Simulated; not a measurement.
# TeW2Cl6, a composed functional: a self-consistent calculation at fixed positions

Program: an electronic-structure code (development build), plane waves with its own PAW datasets. The cell is a known structure type with other elements put in, at an estimated volume. It was generated, and needn't be a real material.

## Input

Lengths are in Å, energies in eV and positions fractional. Keys for the starting density, mixing and convergence are left out.

```yaml
crystal:
  lattice:
    - [0.0, 4.82597316, 4.82597316]
    - [4.82597316, 0.0, 4.82597316]
    - [4.82597316, 4.82597316, 0.0]
  atoms:
    - { symbol: Te, position: [0.0, 0.0, 0.0] }
    - { symbol: W, position: [0.25, 0.25, 0.25] }
    - { symbol: W, position: [0.75, 0.75, 0.75] }
    - { symbol: Cl, position: [0.755, 0.245, 0.245] }
    - { symbol: Cl, position: [0.245, 0.755, 0.245] }
    - { symbol: Cl, position: [0.245, 0.755, 0.755] }
    - { symbol: Cl, position: [0.755, 0.245, 0.755] }
    - { symbol: Cl, position: [0.245, 0.245, 0.755] }
    - { symbol: Cl, position: [0.755, 0.755, 0.245] }
kpoints:
  mp_grid: { grid: [3, 3, 3], shift: [0.0, 0.0, 0.0] }
magnetization:
  spin_polarized: false
scf:
  occupations: { method: fermi_dirac }
  lower_state_search: "off"
hamiltonian:
  pseudopotentials: { kind: paw }
  xc: { exchange: r2scan, correlation: pbe }
basis:
  ecutwfc: 500
```

## Result

- Free energy: -34271.9890 eV per cell, -3807.9988 eV per atom (its zero depends on the PAW datasets)
- Energy extrapolated to zero smearing: -34271.8835 eV per cell
- Valence electrons: 86
- k-points at the start of the run: 4
- Spin: not polarised

Electrons near each atom are the smooth valence density's integral over a sphere (radii in Å: Te 1.40, W 1.40, Cl 1.28). The spheres may overlap, only waves up to 11 Å⁻¹ are summed, and the values aren't ionic charges.

| Atom | Electrons |
|---|---|
| Te 1 | 14.30 |
| W 2 | 11.77 |
| W 3 | 11.77 |
| Cl 4 | 6.28 |
| Cl 5 | 6.28 |
| Cl 6 | 6.28 |
| Cl 7 | 6.28 |
| Cl 8 | 6.28 |
| Cl 9 | 6.28 |

Long-wave Fourier components of the smooth valence density, as its integral over the cell times exp(-iG·r), in electrons:

| h k l | d, Å | Re | Im |
|---|---|---|---|
| 0 0 1 | 5.573 | 14.2 | 0.00 |
| 0 1 0 | 5.573 | 14.2 | 0.00 |
| 1 0 0 | 5.573 | 14.2 | 0.00 |
| 1 1 1 | 5.573 | 14.2 | 0.00 |
| 0 1 1 | 4.826 | 2.04 | 0.00 |
| 1 0 1 | 4.826 | 2.04 | 0.00 |
| 1 1 0 | 4.826 | 2.04 | 0.00 |
| 1 2 1 | 3.413 | 18.4 | 0.00 |
| 2 1 1 | 3.413 | 18.4 | 0.00 |
| 0 1 -1 | 3.413 | 18.4 | 0.00 |
| 1 0 -1 | 3.413 | 18.4 | 0.00 |
| 1 1 2 | 3.413 | 18.4 | 0.00 |
| 1 -1 0 | 3.413 | 18.4 | 0.00 |
| 0 1 2 | 2.910 | 8.75 | 0.00 |

This state isn't known to be the ground state.
